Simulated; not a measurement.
# Au2As2Na4, HSE06: a self-consistent calculation at fixed positions

Program: an electronic-structure code (development build), plane waves with its own PAW datasets. The cell is a known structure type with other elements put in, at an estimated volume. It was generated, and needn't be a real material.

## Input

Lengths are in Å, energies in eV and positions fractional. Keys for the starting density, mixing and convergence are left out.

```yaml
crystal:
  lattice:
    - [4.471445, 3.599848, 0.0]
    - [4.471445, -3.599848, 0.0]
    - [0.0, 0.0, -5.466819]
  atoms:
    - { symbol: Au, position: [0.5, 0.5, 0.0] }
    - { symbol: Au, position: [0.5, 0.5, 0.5] }
    - { symbol: As, position: [0.2405, 0.7595, 0.75] }
    - { symbol: As, position: [0.7595, 0.2405, 0.25] }
    - { symbol: Na, position: [0.6861, 0.9685, 0.75] }
    - { symbol: Na, position: [0.3139, 0.0315, 0.25] }
    - { symbol: Na, position: [0.9685, 0.6861, 0.25] }
    - { symbol: Na, position: [0.0315, 0.3139, 0.75] }
kpoints:
  mp_grid: { grid: [2, 2, 2], shift: [0, 0, 0] }
magnetization:
  spin_polarized: false
scf:
  occupations: { method: methfessel_paxton, width: 0.0133 }
hamiltonian:
  pseudopotentials: { kind: paw }
  xc: hse06
basis:
  ecutwfc: 420
```

## Result

The hybrid ran on the mesh above. Its free energy and density were then corrected to a 3×3×4 mesh, by adding the change that a PBE run showed between the two meshes.

- Free energy: -41968.5191 eV per cell, -5246.0649 eV per atom (its zero depends on the PAW datasets)
- Valence electrons: 104
- k-points at the start of the run: 6
- Spin: not polarised

Electrons near each atom are the smooth valence density's integral over a sphere (radii in Å: Au 1.40, As 1.40, Na 1.40). The spheres may overlap, only waves up to 11 Å⁻¹ are summed, and the values aren't ionic charges.

| Atom | Electrons |
|---|---|
| Au 1 | 18.21 |
| Au 2 | 18.21 |
| As 3 | 14.46 |
| As 4 | 14.46 |
| Na 5 | 8.25 |
| Na 6 | 8.25 |
| Na 7 | 8.25 |
| Na 8 | 8.25 |

Long-wave Fourier components of the smooth valence density, as its integral over the cell times exp(-iG·r), in electrons:

| h k l | d, Å | Re | Im |
|---|---|---|---|
| 0 1 0 | 5.608 | -21.8 | 0.00 |
| 1 0 0 | 5.608 | -21.8 | 0.00 |
| 1 1 0 | 4.471 | 38.0 | 0.00 |
| 0 1 1 | 3.915 | -12.9 | 0.00 |
| 0 1 -1 | 3.915 | 12.9 | 0.00 |
| 1 0 1 | 3.915 | 12.9 | 0.00 |
| 1 0 -1 | 3.915 | -12.9 | 0.00 |
| 1 -1 0 | 3.600 | -1.28 | 0.00 |
| 1 -1 1 | 3.007 | -23.5 | 0.00 |
| 1 -1 -1 | 3.007 | 23.5 | 0.00 |
| 0 2 0 | 2.804 | 6.01 | 0.00 |
| 2 0 0 | 2.804 | 6.01 | 0.00 |
| 1 2 0 | 2.754 | -36.5 | 0.00 |
| 2 1 0 | 2.754 | -36.5 | 0.00 |

This state isn't known to be the ground state.
